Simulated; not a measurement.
# RbScSe2, PBE: a self-consistent calculation at fixed positions

Program: an electronic-structure code (development build), plane waves with its own PAW datasets. The cell is a known structure type with other elements put in, then strained and with its atoms displaced. It was generated, and needn't be a real material.

## Input

Lengths are in Å, energies in eV and positions fractional. Keys for the starting density, mixing and convergence are left out.

```yaml
crystal:
  lattice:
    - [2.107749, 3.719925, 0.060111]
    - [-2.1433, 3.74045, 0.037537]
    - [0.05161, -2.387491, 7.533982]
  atoms:
    - { symbol: Rb, position: [0.008861, 0.989234, 0.004368] }
    - { symbol: Sc, position: [0.500858, 0.487985, 0.497968] }
    - { symbol: Se, position: [0.239642, 0.227724, 0.708015] }
    - { symbol: Se, position: [0.775682, 0.746122, 0.275852] }
kpoints:
  mp_grid: { grid: [5, 5, 3], shift: [0.0, 0.5, 0.0] }
magnetization:
  spin_polarized: false
scf:
  occupations: { method: fermi_dirac }
  lower_state_search: "off"
hamiltonian:
  pseudopotentials: { kind: paw }
  xc: pbe
basis:
  ecutwfc: 420
```

## Result

- Free energy: -16347.0550 eV per cell, -4086.7637 eV per atom (its zero depends on the PAW datasets)
- Energy extrapolated to zero smearing: -16347.0549 eV per cell
- Valence electrons: 52
- k-points at the start of the run: 38
- Spin: not polarised

Electrons near each atom are the smooth valence density's integral over a sphere (radii in Å: Rb 1.40, Sc 1.40, Se 1.40). The spheres may overlap, only waves up to 11 Å⁻¹ are summed, and the values aren't ionic charges.

| Atom | Electrons |
|---|---|
| Rb 1 | 7.50 |
| Sc 2 | 9.15 |
| Se 3 | 15.00 |
| Se 4 | 15.01 |

Long-wave Fourier components of the smooth valence density, as its integral over the cell times exp(-iG·r), in electrons:

| h k l | d, Å | Re | Im |
|---|---|---|---|
| 0 0 1 | 7.564 | -8.37 | -0.67 |
| 0 0 2 | 3.782 | -9.95 | -2.40 |
| 1 1 -1 | 3.664 | -0.91 | -0.23 |
| 0 1 0 | 3.662 | -0.53 | -0.07 |
| 1 0 0 | 3.643 | 0.81 | -0.38 |
| 1 1 0 | 3.571 | -11.8 | -0.25 |
| 0 1 -1 | 3.521 | -11.8 | 0.17 |
| 1 0 -1 | 3.476 | -11.8 | 2.08 |
| 1 0 1 | 3.118 | 32.0 | -0.26 |
| 0 1 1 | 3.110 | 32.1 | 3.60 |
| 1 1 -2 | 3.079 | 32.1 | -0.89 |
| 1 1 1 | 2.919 | 5.98 | 0.11 |
| 0 1 -2 | 2.867 | 5.55 | 0.03 |
| 1 0 -2 | 2.827 | 4.32 | -0.80 |

This state isn't known to be the ground state.
